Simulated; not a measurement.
# F6Br2, a composed functional: a self-consistent calculation at fixed positions

Program: an electronic-structure code (development build), plane waves with its own PAW datasets. The cell is strained, with displaced atoms. It was generated, and needn't be a real material.

## Input

Lengths are in Å, energies in eV and positions fractional. Keys for the starting density, mixing and convergence are left out.

```yaml
crystal:
  lattice:
    - [2.717526, 3.763639, -0.008608]
    - [2.715484, -3.762153, 0.009111]
    - [-0.000627, 0.016067, -6.765409]
  atoms:
    - { symbol: F, position: [0.035683, 0.898523, 0.035292] }
    - { symbol: F, position: [0.878994, 0.0744, 0.528604] }
    - { symbol: F, position: [0.573087, 0.464289, 0.78119] }
    - { symbol: F, position: [0.402108, 0.526628, 0.275328] }
    - { symbol: F, position: [0.191661, 0.741182, 0.703056] }
    - { symbol: F, position: [0.765675, 0.222888, 0.211154] }
    - { symbol: Br, position: [0.358702, 0.693434, 0.9189] }
    - { symbol: Br, position: [0.721291, 0.30882, 0.439147] }
kpoints:
  mp_grid: { grid: [4, 4, 3], shift: [0.0, 0.0, 0.5] }
magnetization:
  spin_polarized: false
scf:
  occupations: { method: fermi_dirac }
  lower_state_search: "off"
hamiltonian:
  pseudopotentials: { kind: paw }
  xc: { exchange: r2scan, correlation: pbesol }
basis:
  ecutwfc: 500
```

## Result

- Free energy: -10452.9625 eV per cell, -1306.6203 eV per atom (its zero depends on the PAW datasets)
- Energy extrapolated to zero smearing: -10452.9625 eV per cell
- Valence electrons: 56
- k-points at the start of the run: 26
- Spin: not polarised

Electrons near each atom are the smooth valence density's integral over a sphere (radii in Å: F 0.96, Br 1.40). The spheres may overlap, only waves up to 11 Å⁻¹ are summed, and the values aren't ionic charges.

| Atom | Electrons |
|---|---|
| F 1 | 6.60 |
| F 2 | 6.85 |
| F 3 | 6.68 |
| F 4 | 6.64 |
| F 5 | 6.75 |
| F 6 | 6.81 |
| Br 7 | 6.49 |
| Br 8 | 7.78 |

Long-wave Fourier components of the smooth valence density, as its integral over the cell times exp(-iG·r), in electrons:

| h k l | d, Å | Re | Im |
|---|---|---|---|
| 0 0 1 | 6.765 | -0.29 | 0.06 |
| 1 0 0 | 4.406 | -0.69 | 3.05 |
| 0 1 0 | 4.404 | -4.03 | 0.77 |
| 1 -1 0 | 3.763 | -1.20 | 2.36 |
| 1 0 1 | 3.697 | 5.91 | -6.92 |
| 0 1 -1 | 3.696 | 10.2 | 9.60 |
| 1 0 -1 | 3.688 | -6.80 | -6.39 |
| 0 1 1 | 3.686 | -10.6 | 7.03 |
| 0 0 2 | 3.383 | -6.03 | -1.45 |
| 1 -1 1 | 3.295 | 10.2 | -6.02 |
| 1 -1 -1 | 3.282 | -3.59 | -6.29 |
| 1 1 0 | 2.716 | 32.4 | 6.14 |
| 1 0 2 | 2.687 | 13.7 | -6.05 |
| 0 1 -2 | 2.686 | 15.0 | 8.75 |

This state isn't known to be the ground state.
